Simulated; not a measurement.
# LiBa2OsO6, r2SCAN: a self-consistent calculation at fixed positions

Program: an electronic-structure code (development build), plane waves with its own PAW datasets. The cell matches entry 1535156 of the Crystallography Open Database, at 1.028 times its volume per atom.

## Input

Lengths are in Å, energies in eV and positions fractional. Keys for the starting density, mixing and convergence are left out.

```yaml
crystal:
  lattice:
    - [0.0, 4.090362, 4.090362]
    - [4.090362, 0.0, 4.090362]
    - [4.090362, 4.090362, 0.0]
  atoms:
    - { symbol: Li, position: [0.5, 0.5, 0.5] }
    - { symbol: Ba, position: [0.25, 0.25, 0.25] }
    - { symbol: Ba, position: [0.75, 0.75, 0.75] }
    - { symbol: Os, position: [0.0, 0.0, 0.0] }
    - { symbol: O, position: [0.767, 0.233, 0.233] }
    - { symbol: O, position: [0.233, 0.767, 0.233] }
    - { symbol: O, position: [0.233, 0.767, 0.767] }
    - { symbol: O, position: [0.767, 0.233, 0.767] }
    - { symbol: O, position: [0.233, 0.233, 0.767] }
    - { symbol: O, position: [0.767, 0.767, 0.233] }
kpoints:
  mp_grid: { grid: [4, 4, 4], shift: [0.0, 0.0, 0.0] }
magnetization:
  spin_polarized: false
scf:
  occupations: { method: fermi_dirac, width: 0.0397 }
  lower_state_search: "off"
hamiltonian:
  pseudopotentials: { kind: paw }
  xc: r2scan
basis:
  ecutwfc: 500
```

## Result

- Free energy: -26950.0446 eV per cell, -2695.0045 eV per atom (its zero depends on the PAW datasets)
- Energy extrapolated to zero smearing: -26950.0342 eV per cell
- Valence electrons: 75
- k-points at the start of the run: 8
- Spin: not polarised

Electrons near each atom are the smooth valence density's integral over a sphere (radii in Å: Li 1.40, Ba 1.40, Os 1.40, O 0.95). The spheres may overlap, only waves up to 11 Å⁻¹ are summed, and the values aren't ionic charges.

| Atom | Electrons |
|---|---|
| Li 1 | 2.96 |
| Ba 2 | 7.36 |
| Ba 3 | 7.36 |
| Os 4 | 15.93 |
| O 5 | 5.71 |
| O 6 | 5.71 |
| O 7 | 5.71 |
| O 8 | 5.71 |
| O 9 | 5.71 |
| O 10 | 5.71 |

Long-wave Fourier components of the smooth valence density, as its integral over the cell times exp(-iG·r), in electrons:

| h k l | d, Å | Re | Im |
|---|---|---|---|
| 0 0 1 | 4.723 | 13.2 | 0.00 |
| 0 1 0 | 4.723 | 13.2 | 0.00 |
| 1 0 0 | 4.723 | 13.2 | 0.00 |
| 1 1 1 | 4.723 | 13.2 | 0.00 |
| 0 1 1 | 4.090 | 13.3 | 0.00 |
| 1 0 1 | 4.090 | 13.3 | 0.00 |
| 1 1 0 | 4.090 | 13.3 | 0.00 |
| 0 1 -1 | 2.892 | 8.20 | 0.00 |
| 1 0 -1 | 2.892 | 8.20 | 0.00 |
| 1 1 2 | 2.892 | 8.20 | 0.00 |
| 1 -1 0 | 2.892 | 8.20 | 0.00 |
| 1 2 1 | 2.892 | 8.20 | 0.00 |
| 2 1 1 | 2.892 | 8.20 | 0.00 |
| 0 1 2 | 2.467 | 4.55 | 0.00 |

This state isn't known to be the ground state.
